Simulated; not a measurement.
# RhHo, PBE: a self-consistent calculation at fixed positions

Program: an electronic-structure code (development build), plane waves with its own PAW datasets. The cell matches entry 2310894 of the Crystallography Open Database, at 0.968 times its volume per atom.

## Input

Lengths are in Å, energies in eV and positions fractional. Keys for the starting density, mixing and convergence are left out.

```yaml
crystal:
  lattice:
    - [3.35185376, 0.0, 0.0]
    - [0.0, 3.35185376, 0.0]
    - [0.0, 0.0, 3.35185376]
  atoms:
    - { symbol: Rh, position: [0.5, 0.5, 0.5], spin: 1.0 }
    - { symbol: Ho, position: [0.0, 0.0, 0.0], spin: -4.0 }
kpoints:
  mp_grid: { grid: [5, 5, 5], shift: [0.5, 0.5, 0.5] }
magnetization:
  spin_polarized: true
scf:
  occupations: { method: fermi_dirac }
hamiltonian:
  pseudopotentials: { kind: paw }
  xc: pbe
basis:
  ecutwfc: 420
```

## Result

- Free energy: -17723.4850 eV per cell, -8861.7425 eV per atom (its zero depends on the PAW datasets)
- Energy extrapolated to zero smearing: -17723.4195 eV per cell
- Valence electrons: 38
- k-points at the start of the run: 63 (the crystal's symmetry wasn't imposed)
- Spin: collinear
- Total spin moment of the cell: about -3.7 μB

Electrons near each atom are the smooth valence density's integral over a sphere (radii in Å: Rh 1.40, Ho 1.40). The spheres may overlap, only waves up to 11 Å⁻¹ are summed, and the values aren't ionic charges. The spin moments are the program's own, from other spheres that don't overlap.

| Atom | Electrons | Spin moment, μB |
|---|---|---|
| Rh 1 | 16.30 | 0.00 |
| Ho 2 | 19.09 | -3.69 |

Long-wave Fourier components of the smooth valence density, as its integral over the cell times exp(-iG·r), in electrons:

| h k l | d, Å | Re | Im |
|---|---|---|---|
| 0 0 1 | 3.352 | 2.79 | 0.00 |
| 0 1 0 | 3.352 | 2.79 | 0.00 |
| 1 0 0 | 3.352 | 2.79 | 0.00 |
| 0 1 1 | 2.370 | 19.6 | 0.00 |
| 0 1 -1 | 2.370 | 19.6 | 0.00 |
| 1 0 1 | 2.370 | 19.6 | 0.00 |
| 1 0 -1 | 2.370 | 19.6 | 0.00 |
| 1 1 0 | 2.370 | 19.6 | 0.00 |
| 1 -1 0 | 2.370 | 19.6 | 0.00 |
| 1 1 1 | 1.935 | 2.68 | 0.00 |
| 1 1 -1 | 1.935 | 2.69 | 0.00 |
| 1 -1 1 | 1.935 | 2.68 | 0.00 |
| 1 -1 -1 | 1.935 | 2.68 | 0.00 |
| 0 0 2 | 1.676 | 12.1 | 0.00 |

This state isn't known to be the ground state. An open f shell has many self-consistent states, and a run often ends in a higher one.
